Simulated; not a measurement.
# Se6P2Hg2, PBE: a self-consistent calculation at fixed positions

Program: an electronic-structure code (development build), plane waves with its own PAW datasets. The cell is a known structure type with other elements put in, then strained and with its atoms displaced. It was generated, and needn't be a real material.

## Input

Lengths are in Å, energies in eV and positions fractional. Keys for the starting density, mixing and convergence are left out.

```yaml
crystal:
  lattice:
    - [6.412094, 0.112958, 0.148542]
    - [-3.029507, 5.438145, -0.039544]
    - [-1.85559, -1.961387, 6.656114]
  atoms:
    - { symbol: Se, position: [0.112494, 0.333219, 0.191371] }
    - { symbol: Se, position: [0.935416, 0.679641, 0.812991] }
    - { symbol: Se, position: [0.309951, 0.260801, 0.735566] }
    - { symbol: Se, position: [0.699565, 0.735944, 0.286286] }
    - { symbol: Se, position: [0.496286, 0.155166, 0.29763] }
    - { symbol: Se, position: [0.506271, 0.87662, 0.736792] }
    - { symbol: P, position: [0.464277, 0.462603, 0.330001] }
    - { symbol: P, position: [0.521911, 0.530943, 0.656168] }
    - { symbol: Hg, position: [0.892753, 0.22986, 0.670657] }
    - { symbol: Hg, position: [0.111795, 0.740048, 0.323917] }
kpoints:
  mp_grid: { grid: [4, 4, 3], shift: [0.0, 0.5, 0.5] }
magnetization:
  spin_polarized: false
scf:
  occupations: { method: fermi_dirac, width: 0.0395 }
  lower_state_search: "off"
hamiltonian:
  pseudopotentials: { kind: paw }
  xc: pbe
basis:
  ecutwfc: 420
```

## Result

- Free energy: -61948.4464 eV per cell, -6194.8446 eV per atom (its zero depends on the PAW datasets)
- Energy extrapolated to zero smearing: -61948.4464 eV per cell
- Valence electrons: 146
- k-points at the start of the run: 24
- Spin: not polarised

Electrons near each atom are the smooth valence density's integral over a sphere (radii in Å: Se 1.40, P 1.39, Hg 1.40). The spheres may overlap, only waves up to 11 Å⁻¹ are summed, and the values aren't ionic charges.

| Atom | Electrons |
|---|---|
| Se 1 | 15.42 |
| Se 2 | 14.98 |
| Se 3 | 15.57 |
| Se 4 | 15.67 |
| Se 5 | 15.33 |
| Se 6 | 15.08 |
| P 7 | 6.96 |
| P 8 | 5.79 |
| Hg 9 | 18.58 |
| Hg 10 | 18.57 |

Long-wave Fourier components of the smooth valence density, as the integral over the cell of the density times exp(-iG·r), in electrons:

| h k l | d, Å | Re | Im |
|---|---|---|---|
| 0 0 1 | 6.708 | -20.0 | 0.34 |
| 1 -1 0 | 5.405 | -1.69 | -0.51 |
| 1 0 0 | 5.322 | 5.26 | -3.69 |
| 0 1 0 | 5.284 | -3.14 | -1.29 |
| 1 0 -1 | 5.096 | 15.4 | -3.61 |
| 0 1 -1 | 4.839 | -16.4 | -4.77 |
| 1 -1 -1 | 4.354 | 16.3 | 2.80 |
| 1 -1 1 | 4.077 | -5.58 | -2.08 |
| 0 1 1 | 3.692 | 5.54 | 7.26 |
| 1 0 1 | 3.614 | -1.27 | -1.87 |
| 1 0 -2 | 3.407 | 4.51 | 7.96 |
| 0 0 2 | 3.354 | -76.9 | 7.36 |
| 0 1 -2 | 3.261 | 32.7 | 0.03 |
| 1 1 -1 | 3.229 | -26.8 | -1.66 |

This state isn't known to be the ground state.
